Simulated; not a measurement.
# Cu2S8K4Nb2, PBE: a self-consistent calculation at fixed positions

Program: an electronic-structure code (development build), plane waves with its own PAW datasets. The cell is strained, with displaced atoms. It was generated, and needn't be a real material.

## Input

Lengths are in Å, energies in eV and positions fractional. Keys for the starting density, mixing and convergence are left out.

```yaml
crystal:
  lattice:
    - [-5.530809, -0.01258, 0.012671]
    - [2.739171, -0.049098, 11.605725]
    - [2.780194, 6.522118, -0.037787]
  atoms:
    - { symbol: Cu, position: [0.65116, 0.249771, 0.252517] }
    - { symbol: Cu, position: [0.385002, 0.764829, 0.719345] }
    - { symbol: S, position: [0.268494, 0.371497, 0.032046] }
    - { symbol: S, position: [0.971106, 0.337581, 0.441683] }
    - { symbol: S, position: [0.426932, 0.139941, 0.434935] }
    - { symbol: S, position: [0.669462, 0.123993, 0.012878] }
    - { symbol: S, position: [0.653434, 0.606409, 0.942287] }
    - { symbol: S, position: [0.015905, 0.648702, 0.599244] }
    - { symbol: S, position: [0.523873, 0.841178, 0.533249] }
    - { symbol: S, position: [0.26505, 0.866223, 0.929233] }
    - { symbol: K, position: [0.264813, 0.615339, 0.255714] }
    - { symbol: K, position: [0.975113, 0.873999, 0.301134] }
    - { symbol: K, position: [0.67747, 0.373635, 0.729271] }
    - { symbol: K, position: [0.076903, 0.132419, 0.769881] }
    - { symbol: Nb, position: [0.162834, 0.240124, 0.242727] }
    - { symbol: Nb, position: [0.824791, 0.737555, 0.712209] }
kpoints:
  mp_grid: { grid: [4, 2, 3], shift: [0.5, 0.0, 0.5] }
magnetization:
  spin_polarized: false
scf:
  occupations: { method: fermi_dirac }
  lower_state_search: "off"
hamiltonian:
  pseudopotentials: { kind: paw }
  xc: pbe
basis:
  ecutwfc: 420
```

## Result

- Free energy: -35733.1768 eV per cell, -2233.3235 eV per atom (its zero depends on the PAW datasets)
- Energy extrapolated to zero smearing: -35733.1760 eV per cell
- Valence electrons: 148
- k-points at the start of the run: 12
- Spin: not polarised

Electrons near each atom are the smooth valence density's integral over a sphere (radii in Å: Cu 1.40, S 1.32, K 1.40, Nb 1.40). The spheres may overlap, only waves up to 11 Å⁻¹ are summed, and the values aren't ionic charges.

| Atom | Electrons |
|---|---|
| Cu 1 | 19.27 |
| Cu 2 | 19.57 |
| S 3 | 5.40 |
| S 4 | 5.75 |
| S 5 | 5.63 |
| S 6 | 5.22 |
| S 7 | 5.23 |
| S 8 | 5.86 |
| S 9 | 6.04 |
| S 10 | 5.26 |
| K 11 | 7.83 |
| K 12 | 7.83 |
| K 13 | 7.83 |
| K 14 | 7.84 |
| Nb 15 | 11.70 |
| Nb 16 | 11.87 |

Long-wave Fourier components of the smooth valence density, as the integral over the cell of the density times exp(-iG·r), in electrons:

| h k l | d, Å | Re | Im |
|---|---|---|---|
| 0 1 0 | 11.612 | 0.73 | -0.98 |
| 0 0 1 | 6.516 | -7.36 | 2.47 |
| 0 2 0 | 5.806 | -61.8 | -0.21 |
| 0 1 -1 | 5.705 | 43.2 | -7.92 |
| 0 1 1 | 5.659 | -45.8 | -8.86 |
| 1 0 -1 | 4.989 | -3.13 | 3.27 |
| 1 -1 -1 | 4.973 | 11.5 | -1.81 |
| 1 0 0 | 4.966 | -9.04 | -2.04 |
| 1 -1 0 | 4.965 | -12.5 | -1.67 |
| 0 2 -1 | 4.355 | 12.3 | -3.70 |
| 0 2 1 | 4.314 | 8.83 | -4.64 |
| 1 1 -1 | 4.274 | -25.5 | 5.07 |
| 1 1 0 | 4.250 | 14.3 | -5.86 |
| 1 -2 0 | 4.248 | 13.2 | -0.23 |

This state isn't known to be the ground state.
